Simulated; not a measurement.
# F6PdZn, r2SCAN: a self-consistent calculation at fixed positions

Program: an electronic-structure code (development build), plane waves with its own PAW datasets. The cell is a crystal's, with a point defect. It was generated, and needn't be a real material.

## Input

Lengths are in Å, energies in eV and positions fractional. Keys for the starting density, mixing and convergence are left out.

```yaml
crystal:
  lattice:
    - [2.510853, 4.347249, -0.00245]
    - [-2.504167, 4.343389, -0.006294]
    - [0.001316, -2.901533, 4.626341]
  atoms:
    - { symbol: F, position: [0.247881, 0.619108, 0.780089] }
    - { symbol: F, position: [0.902471, 0.255893, 0.759011] }
    - { symbol: F, position: [0.659662, 0.891007, 0.787693] }
    - { symbol: F, position: [0.787665, 0.36316, 0.228962] }
    - { symbol: F, position: [0.096477, 0.758157, 0.22943] }
    - { symbol: Pd, position: [0.358167, 0.107055, 0.233444] }
    - { symbol: F, position: [0.005179, 0.016504, 0.016488] }
    - { symbol: Zn, position: [0.499745, 0.492218, 0.50495] }
kpoints:
  mp_grid: { grid: [4, 4, 4], shift: [0.5, 0.5, 0.5] }
magnetization:
  spin_polarized: false
scf:
  occupations: { method: fermi_dirac }
  lower_state_search: "off"
hamiltonian:
  pseudopotentials: { kind: paw }
  xc: r2scan
total_charge: -1
basis:
  ecutwfc: 500
```

## Result

- Free energy: -15150.8391 eV per cell, -1893.8549 eV per atom (its zero depends on the PAW datasets)
- Energy extrapolated to zero smearing: -15150.7460 eV per cell
- Valence electrons: 73
- k-points at the start of the run: 32
- Spin: not polarised

Electrons near each atom are the smooth valence density's integral over a sphere (radii in Å: F 0.96, Pd 1.40, Zn 1.40). The spheres may overlap, only waves up to 11 Å⁻¹ are summed, and the values aren't ionic charges.

| Atom | Electrons |
|---|---|
| F 1 | 6.65 |
| F 2 | 6.69 |
| F 3 | 6.64 |
| F 4 | 6.64 |
| F 5 | 6.67 |
| Pd 6 | 17.61 |
| F 7 | 6.73 |
| Zn 8 | 11.86 |

Long-wave Fourier components of the smooth valence density, as its integral over the cell times exp(-iG·r), in electrons:

| h k l | d, Å | Re | Im |
|---|---|---|---|
| 0 0 1 | 4.623 | 2.41 | -8.55 |
| 1 1 -1 | 4.149 | -0.17 | -8.27 |
| 1 0 0 | 4.148 | -3.91 | -6.08 |
| 0 1 0 | 4.140 | 3.48 | -6.41 |
| 0 1 -1 | 3.683 | 24.0 | 8.08 |
| 1 0 -1 | 3.683 | 24.7 | -3.59 |
| 1 1 0 | 3.679 | 10.7 | -1.87 |
| 1 1 -2 | 2.713 | 17.6 | 2.95 |
| 1 0 1 | 2.711 | 3.90 | 1.69 |
| 0 1 1 | 2.706 | 6.56 | -5.39 |
| 2 1 -1 | 2.510 | -6.67 | 4.09 |
| 1 -1 0 | 2.507 | -0.42 | -4.18 |
| 1 2 -1 | 2.507 | -4.65 | -3.23 |
| 0 1 -2 | 2.340 | -4.19 | 3.77 |

This state isn't known to be the ground state.
